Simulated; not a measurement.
# SnMnNi2, r2SCAN: a self-consistent calculation at fixed positions

Program: an electronic-structure code (development build), plane waves with its own PAW datasets. The cell is strained, with displaced atoms. It was generated, and needn't be a real material.

## Input

Lengths are in Å, energies in eV and positions fractional. Keys for the starting density, mixing and convergence are left out.

```yaml
crystal:
  lattice:
    - [0.123712, 2.911342, 2.936652]
    - [3.16045, 0.024045, 3.036318]
    - [3.144062, 2.99462, 0.040434]
  atoms:
    - { symbol: Sn, position: [0.524405, 0.521588, 0.476163] }
    - { symbol: Mn, position: [0.9942, 0.991654, 0.995616] }
    - { symbol: Ni, position: [0.283355, 0.213206, 0.236792] }
    - { symbol: Ni, position: [0.7476, 0.763898, 0.723834] }
kpoints:
  mp_grid: { grid: [5, 5, 5], shift: [0.0, 0.5, 0.5] }
magnetization:
  spin_polarized: false
scf:
  occupations: { method: gaussian, width: 0.0648 }
  lower_state_search: "off"
hamiltonian:
  pseudopotentials: { kind: paw }
  xc: r2scan
basis:
  ecutwfc: 500
```

## Result

- Free energy: -21631.5116 eV per cell, -5407.8779 eV per atom (its zero depends on the PAW datasets)
- Energy extrapolated to zero smearing: -21631.5010 eV per cell
- Valence electrons: 65
- k-points at the start of the run: 63
- Spin: not polarised

Electrons near each atom are the smooth valence density's integral over a sphere (radii in Å: Sn 1.40, Mn 1.40, Ni 1.38). The spheres may overlap, only waves up to 11 Å⁻¹ are summed, and the values aren't ionic charges.

| Atom | Electrons |
|---|---|
| Sn 1 | 12.61 |
| Mn 2 | 14.59 |
| Ni 3 | 17.92 |
| Ni 4 | 17.87 |

Long-wave Fourier components of the smooth valence density, as its integral over the cell times exp(-iG·r), in electrons:

| h k l | d, Å | Re | Im |
|---|---|---|---|
| 1 1 1 | 3.529 | 1.97 | 2.60 |
| 0 1 0 | 3.495 | 6.85 | 2.18 |
| 0 0 1 | 3.471 | 1.07 | -1.21 |
| 1 0 0 | 3.344 | -0.91 | 2.09 |
| 0 1 1 | 3.086 | -8.05 | -4.41 |
| 1 1 0 | 2.963 | -9.12 | -0.69 |
| 1 0 1 | 2.939 | -8.47 | -0.07 |
| 1 2 1 | 2.189 | 35.6 | 3.57 |
| 1 1 2 | 2.168 | 35.6 | 6.15 |
| 0 1 -1 | 2.109 | 34.6 | -2.47 |
| 1 -1 0 | 2.091 | 33.9 | -3.75 |
| 1 0 -1 | 2.089 | 34.2 | -6.33 |
| 2 1 1 | 2.065 | 34.2 | -0.36 |
| 1 2 2 | 1.886 | 4.51 | 2.70 |

This state isn't known to be the ground state.
